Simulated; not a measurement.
# Mn3Cl, r2SCAN0: a self-consistent calculation at fixed positions

Program: an electronic-structure code (development build), plane waves with its own PAW datasets. The cell is a known structure type with other elements put in, at an estimated volume. It was generated, and needn't be a real material.

## Input

Lengths are in Å, energies in eV and positions fractional. Keys for the starting density, mixing and convergence are left out.

```yaml
crystal:
  lattice:
    - [4.20827454, 0.0, 0.0]
    - [0.0, 4.20827454, 0.0]
    - [0.0, 0.0, 4.20827454]
  atoms:
    - { symbol: Mn, position: [0.5, 0.0, 0.0], spin: 4.5 }
    - { symbol: Mn, position: [0.0, 0.5, 0.0], spin: 4.5 }
    - { symbol: Mn, position: [0.0, 0.0, 0.5], spin: 4.5 }
    - { symbol: Cl, position: [0.0, 0.0, 0.0] }
kpoints:
  mp_grid: { grid: [3, 3, 3], shift: [0, 0, 0] }
magnetization:
  spin_polarized: true
scf:
  occupations: { method: fermi_dirac }
hamiltonian:
  pseudopotentials: { kind: paw }
  xc: r2scan0
basis:
  ecutwfc: 500
```

## Result

The hybrid ran on the mesh above. Its free energy and density were then corrected to a 4×4×4 mesh, by adding the change that an r2SCAN run showed between the two meshes.

- Free energy: -12786.1589 eV per cell, -3196.5397 eV per atom (its zero depends on the PAW datasets)
- Valence electrons: 52
- k-points at the start of the run: 4
- Spin: collinear
- Total spin moment of the cell: about 10.3 μB

Electrons near each atom are the smooth valence density's integral over a sphere (radii in Å: Mn 1.40, Cl 1.28). The spheres may overlap, only waves up to 11 Å⁻¹ are summed, and the values aren't ionic charges. The spin moments are the program's own, from other spheres that don't overlap.

| Atom | Electrons | Spin moment, μB |
|---|---|---|
| Mn 1 | 14.62 | 3.50 |
| Mn 2 | 14.62 | 3.50 |
| Mn 3 | 14.62 | 3.50 |
| Cl 4 | 7.31 | -0.09 |

Long-wave Fourier components of the smooth valence density, as its integral over the cell times exp(-iG·r), in electrons:

| h k l | d, Å | Re | Im |
|---|---|---|---|
| 0 0 1 | 4.208 | 16.9 | 0.00 |
| 0 1 0 | 4.208 | 16.9 | 0.00 |
| 1 0 0 | 4.208 | 16.9 | 0.00 |
| 0 1 1 | 2.976 | -6.89 | 0.00 |
| 0 1 -1 | 2.976 | -6.89 | 0.00 |
| 1 0 1 | 2.976 | -6.89 | 0.00 |
| 1 0 -1 | 2.976 | -6.89 | 0.00 |
| 1 1 0 | 2.976 | -6.89 | 0.00 |
| 1 -1 0 | 2.976 | -6.89 | 0.00 |
| 1 1 1 | 2.430 | -24.6 | 0.00 |
| 1 1 -1 | 2.430 | -24.6 | 0.00 |
| 1 -1 1 | 2.430 | -24.6 | 0.00 |
| 1 -1 -1 | 2.430 | -24.6 | 0.00 |
| 0 0 2 | 2.104 | 25.6 | 0.00 |

This state isn't known to be the ground state.
